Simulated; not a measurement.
# Bi2Si2Cl2, B3LYP5: a self-consistent calculation at fixed positions

Program: an electronic-structure code (development build), plane waves with its own PAW datasets. The cell is a known structure type with other elements put in, then strained and with its atoms displaced. It was generated, and needn't be a real material.

## Input

Lengths are in Å, energies in eV and positions fractional. Keys for the starting density, mixing and convergence are left out.

```yaml
crystal:
  lattice:
    - [3.796127, -0.015023, -0.028491]
    - [-0.015023, 4.03637, 0.076389]
    - [-0.058765, 0.157557, 8.057892]
  atoms:
    - { symbol: Bi, position: [0.009849, 0.532103, 0.157043] }
    - { symbol: Bi, position: [0.495463, 0.004508, 0.861891] }
    - { symbol: Si, position: [0.027842, 0.982258, 0.016736] }
    - { symbol: Si, position: [0.535707, 0.510807, 0.997894] }
    - { symbol: Cl, position: [0.98974, 0.513092, 0.667551] }
    - { symbol: Cl, position: [0.505967, 0.984145, 0.342221] }
kpoints:
  mp_grid: { grid: [3, 3, 2], shift: [0, 0, 0] }
magnetization:
  spin_polarized: false
scf:
  occupations: { method: fermi_dirac, width: 0.1071 }
hamiltonian:
  pseudopotentials: { kind: paw }
  xc: b3lyp5
basis:
  ecutwfc: 420
```

## Result

The hybrid ran on the mesh above. Its free energy and density were then corrected to a 5×5×3 mesh, by adding the change that a BLYP run showed between the two meshes.

- Free energy: -28234.9291 eV per cell, -4705.8215 eV per atom (its zero depends on the PAW datasets)
- Valence electrons: 52
- k-points at the start of the run: 10
- Spin: not polarised

Electrons near each atom are the smooth valence density's integral over a sphere (radii in Å: Bi 1.40, Si 1.40, Cl 1.28). The spheres may overlap, only waves up to 11 Å⁻¹ are summed, and the values aren't ionic charges.

| Atom | Electrons |
|---|---|
| Bi 1 | 13.66 |
| Bi 2 | 13.64 |
| Si 3 | 4.75 |
| Si 4 | 4.57 |
| Cl 5 | 6.19 |
| Cl 6 | 6.20 |

Long-wave Fourier components of the smooth valence density, as its integral over the cell times exp(-iG·r), in electrons:

| h k l | d, Å | Re | Im |
|---|---|---|---|
| 0 0 1 | 8.053 | 15.9 | -1.05 |
| 0 1 0 | 4.034 | 0.19 | 2.99 |
| 0 0 2 | 4.026 | -6.04 | 0.55 |
| 1 0 0 | 3.796 | 0.01 | -0.32 |
| 0 1 1 | 3.663 | 2.62 | 7.94 |
| 0 1 -1 | 3.553 | -1.06 | -6.25 |
| 1 0 -1 | 3.453 | -0.22 | 6.73 |
| 1 0 1 | 3.414 | -1.02 | -7.91 |
| 0 1 2 | 2.906 | 3.64 | 19.6 |
| 0 1 -2 | 2.797 | 0.41 | -19.9 |
| 1 0 -2 | 2.782 | -1.83 | 19.7 |
| 1 -1 0 | 2.775 | -18.8 | -1.86 |
| 1 1 0 | 2.754 | -18.6 | 1.42 |
| 1 0 2 | 2.742 | -2.12 | -19.2 |

This state isn't known to be the ground state.
